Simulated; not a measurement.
# V4Co4Si4, r2SCAN: a self-consistent calculation at fixed positions

Program: an electronic-structure code (development build), plane waves with its own PAW datasets. The cell is a crystal's, with a point defect. It was generated, and needn't be a real material.

## Input

Lengths are in Å, energies in eV and positions fractional. Keys for the starting density, mixing and convergence are left out.

```yaml
crystal:
  lattice:
    - [6.008639, -0.024173, -0.004885]
    - [-0.014602, 3.561519, 0.00152]
    - [-0.005625, 0.002898, 7.131832]
  atoms:
    - { symbol: V, position: [0.01515, 0.297641, 0.837147] }
    - { symbol: V, position: [0.442807, 0.717265, 0.345107] }
    - { symbol: V, position: [0.475514, 0.270118, 0.663518] }
    - { symbol: V, position: [0.981604, 0.740958, 0.19341] }
    - { symbol: Co, position: [0.166445, 0.248659, 0.461331] }
    - { symbol: Si, position: [0.340761, 0.770622, 0.946331] }
    - { symbol: Co, position: [0.638643, 0.246002, 0.091748] }
    - { symbol: Co, position: [0.84849, 0.803185, 0.538612] }
    - { symbol: Si, position: [0.290357, 0.270786, 0.153383] }
    - { symbol: Si, position: [0.22043, 0.694736, 0.614086] }
    - { symbol: Si, position: [0.726533, 0.215134, 0.384743] }
    - { symbol: Co, position: [0.734095, 0.739952, 0.877098] }
kpoints:
  mp_grid: { grid: [3, 5, 3], shift: [0.0, 0.0, 0.0] }
magnetization:
  spin_polarized: false
scf:
  occupations: { method: fermi_dirac }
  lower_state_search: "off"
hamiltonian:
  pseudopotentials: { kind: paw }
  xc: r2scan
basis:
  ecutwfc: 500
```

## Result

- Free energy: -34750.2514 eV per cell, -2895.8543 eV per atom (its zero depends on the PAW datasets)
- Energy extrapolated to zero smearing: -34750.0256 eV per cell
- Valence electrons: 136
- k-points at the start of the run: 23
- Spin: not polarised

Electrons near each atom are the smooth valence density's integral over a sphere (radii in Å: V 1.40, Co 1.39, Si 1.40). The spheres may overlap, only waves up to 11 Å⁻¹ are summed, and the values aren't ionic charges.

| Atom | Electrons |
|---|---|
| V 1 | 12.13 |
| V 2 | 12.64 |
| V 3 | 12.43 |
| V 4 | 12.06 |
| Co 5 | 17.63 |
| Si 6 | 3.73 |
| Co 7 | 17.21 |
| Co 8 | 17.23 |
| Si 9 | 4.30 |
| Si 10 | 4.76 |
| Si 11 | 4.39 |
| Co 12 | 16.93 |

Long-wave Fourier components of the smooth valence density, as the integral over the cell of the density times exp(-iG·r), in electrons:

| h k l | d, Å | Re | Im |
|---|---|---|---|
| 0 0 1 | 7.132 | -8.75 | 0.18 |
| 1 0 0 | 6.008 | 3.79 | 16.0 |
| 1 0 -1 | 4.599 | 1.79 | 17.1 |
| 1 0 1 | 4.591 | -14.1 | 24.0 |
| 0 0 2 | 3.566 | 12.2 | 3.22 |
| 0 1 0 | 3.561 | -2.58 | -0.60 |
| 0 1 1 | 3.187 | -0.07 | -3.33 |
| 0 1 -1 | 3.185 | -8.57 | -0.82 |
| 1 -1 0 | 3.075 | 23.9 | -3.96 |
| 1 0 -2 | 3.069 | -1.34 | -2.72 |
| 1 0 2 | 3.064 | 11.5 | 12.1 |
| 1 1 0 | 3.053 | -19.9 | 13.0 |
| 2 0 0 | 3.004 | 1.87 | -4.81 |
| 1 -1 -1 | 2.825 | -17.6 | -21.9 |

This state isn't known to be the ground state. Spin polarisation was switched off, and a magnetic state may lie much lower.
